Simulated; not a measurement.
# Cr2Ta2O6, r2SCAN +U: a self-consistent calculation at fixed positions

Program: an electronic-structure code (development build), plane waves with its own PAW datasets. The cell is a known structure type with other elements put in, at an estimated volume. It was generated, and needn't be a real material.

## Input

Lengths are in Å, energies in eV and positions fractional. Keys for the starting density, mixing and convergence are left out.

```yaml
crystal:
  lattice:
    - [3.61695987, 0.0, 0.0]
    - [0.0, 3.61695987, 0.0]
    - [0.0, 0.0, 7.23391974]
  atoms:
    - { symbol: Cr, position: [0.0, 0.0, 0.0], spin: 3.0 }
    - { symbol: Cr, position: [0.0, 0.0, 0.5], spin: -3.0 }
    - { symbol: Ta, position: [0.5, 0.5, 0.25], spin: 0.0 }
    - { symbol: Ta, position: [0.5, 0.5, 0.75], spin: 0.0 }
    - { symbol: O, position: [0.0, 0.5, 0.25], spin: 0.0 }
    - { symbol: O, position: [0.0, 0.5, 0.75], spin: 0.0 }
    - { symbol: O, position: [0.5, 0.0, 0.25], spin: 0.0 }
    - { symbol: O, position: [0.5, 0.0, 0.75], spin: 0.0 }
    - { symbol: O, position: [0.5, 0.5, 0.0], spin: 0.0 }
    - { symbol: O, position: [0.5, 0.5, 0.5], spin: 0.0 }
kpoints:
  mp_grid: { grid: [5, 5, 3], shift: [0.5, 0.5, 0.5] }
magnetization:
  spin_polarized: true
scf:
  occupations: { method: fermi_dirac }
hamiltonian:
  pseudopotentials: { kind: paw }
  xc: r2scan
  hubbard:
    projectors: all-electron-ortho-atomic
    sites: [{ species: Cr, l: d, u_eff: 2.84 }]
basis:
  ecutwfc: 500
```

## Result

- Free energy: -30063.5082 eV per cell, -3006.3508 eV per atom (its zero depends on the PAW datasets)
- Energy extrapolated to zero smearing: -30063.5073 eV per cell
- Valence electrons: 90
- k-points at the start of the run: 12
- Spin: collinear
- Total spin moment of the cell: about 0.0 μB

Electrons near each atom are the smooth valence density's integral over a sphere (radii in Å: Cr 1.40, Ta 1.40, O 0.95). The spheres may overlap, only waves up to 11 Å⁻¹ are summed, and the values aren't ionic charges. The spin moments are the program's own, from other spheres that don't overlap.

| Atom | Electrons | Spin moment, μB |
|---|---|---|
| Cr 1 | 13.07 | 4.22 |
| Cr 2 | 13.07 | -4.22 |
| Ta 3 | 14.04 | 0.00 |
| Ta 4 | 14.04 | 0.00 |
| O 5 | 6.11 | 0.00 |
| O 6 | 6.11 | 0.00 |
| O 7 | 6.11 | 0.00 |
| O 8 | 6.11 | 0.00 |
| O 9 | 6.11 | 0.03 |
| O 10 | 6.11 | -0.03 |

Long-wave Fourier components of the smooth valence density, as its integral over the cell times exp(-iG·r), in electrons:

| h k l | d, Å | Re | Im |
|---|---|---|---|
| 0 0 2 | 3.617 | -4.45 | 0.00 |
| 0 1 0 | 3.617 | -4.46 | 0.00 |
| 1 0 0 | 3.617 | -4.46 | 0.00 |
| 0 1 2 | 2.558 | 19.8 | 0.00 |
| 0 1 -2 | 2.558 | 19.8 | 0.00 |
| 1 0 2 | 2.558 | 19.8 | 0.00 |
| 1 0 -2 | 2.558 | 19.8 | 0.00 |
| 1 1 0 | 2.558 | 19.8 | 0.00 |
| 1 -1 0 | 2.558 | 19.8 | 0.00 |
| 1 1 2 | 2.088 | 26.5 | 0.00 |
| 1 1 -2 | 2.088 | 26.5 | 0.00 |
| 1 -1 2 | 2.088 | 26.5 | 0.00 |
| 1 -1 -2 | 2.088 | 26.5 | 0.00 |
| 0 0 4 | 1.808 | 34.2 | 0.00 |

This state isn't known to be the ground state.
